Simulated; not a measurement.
# YRu2Si2, r2SCAN +U: a self-consistent calculation at fixed positions

Program: an electronic-structure code (development build), plane waves with its own PAW datasets. The cell is strained, with displaced atoms. It was generated, and needn't be a real material.

## Input

Lengths are in Å, energies in eV and positions fractional. Keys for the starting density, mixing and convergence are left out.

```yaml
crystal:
  lattice:
    - [-0.060185, 4.216076, 0.062632]
    - [4.235063, -0.060185, 0.102424]
    - [1.96991, 2.006078, -4.581823]
  atoms:
    - { symbol: "Y", position: [0.955445, 0.032953, 0.969116] }
    - { symbol: Ru, position: [0.780341, 0.310791, 0.474462] }
    - { symbol: Ru, position: [0.251259, 0.745203, 0.539102] }
    - { symbol: Si, position: [0.324207, 0.375979, 0.284558] }
    - { symbol: Si, position: [0.720758, 0.604709, 0.698645] }
kpoints:
  mp_grid: { grid: [5, 5, 4], shift: [0.5, 0.5, 0.5] }
magnetization:
  spin_polarized: false
scf:
  occupations: { method: fermi_dirac }
  lower_state_search: "off"
hamiltonian:
  pseudopotentials: { kind: paw }
  xc: r2scan
  hubbard:
    projectors: all-electron-ortho-atomic
    sites: [{ species: "Y", l: d, u_eff: 2.98 }]
basis:
  ecutwfc: 500
```

## Result

- Free energy: -16918.7462 eV per cell, -3383.7492 eV per atom (its zero depends on the PAW datasets)
- Energy extrapolated to zero smearing: -16918.7161 eV per cell
- Valence electrons: 51
- k-points at the start of the run: 50
- Spin: not polarised

Electrons near each atom are the smooth valence density's integral over a sphere (radii in Å: Y 1.40, Ru 1.40, Si 1.40). The spheres may overlap, only waves up to 11 Å⁻¹ are summed, and the values aren't ionic charges.

| Atom | Electrons |
|---|---|
| Y 1 | 8.80 |
| Ru 2 | 15.91 |
| Ru 3 | 15.71 |
| Si 4 | 4.11 |
| Si 5 | 5.01 |

Eigenvalues of the Hubbard occupation matrices (for one spin):

- Y 1 4d: 0.13 0.13 0.15 0.21 0.27

Long-wave Fourier components of the smooth valence density, as its integral over the cell times exp(-iG·r), in electrons:

| h k l | d, Å | Re | Im |
|---|---|---|---|
| 0 0 1 | 4.659 | -19.1 | 2.54 |
| 0 1 0 | 3.926 | -1.20 | -0.72 |
| 1 0 0 | 3.885 | 7.47 | 1.85 |
| 1 0 1 | 3.795 | 5.32 | 2.92 |
| 0 1 1 | 3.781 | 5.05 | -0.28 |
| 1 -1 0 | 3.030 | -13.0 | 0.49 |
| 1 1 1 | 2.942 | -11.1 | 7.33 |
| 0 1 -1 | 2.565 | 11.5 | -2.48 |
| 1 -1 1 | 2.556 | 19.2 | 3.15 |
| 1 1 0 | 2.554 | 18.8 | -3.95 |
| 1 0 -1 | 2.538 | 0.62 | 0.35 |
| 1 -1 -1 | 2.525 | 19.2 | 3.43 |
| 1 0 2 | 2.463 | -0.76 | 3.34 |
| 0 1 2 | 2.446 | 7.75 | 0.07 |

This state isn't known to be the ground state.
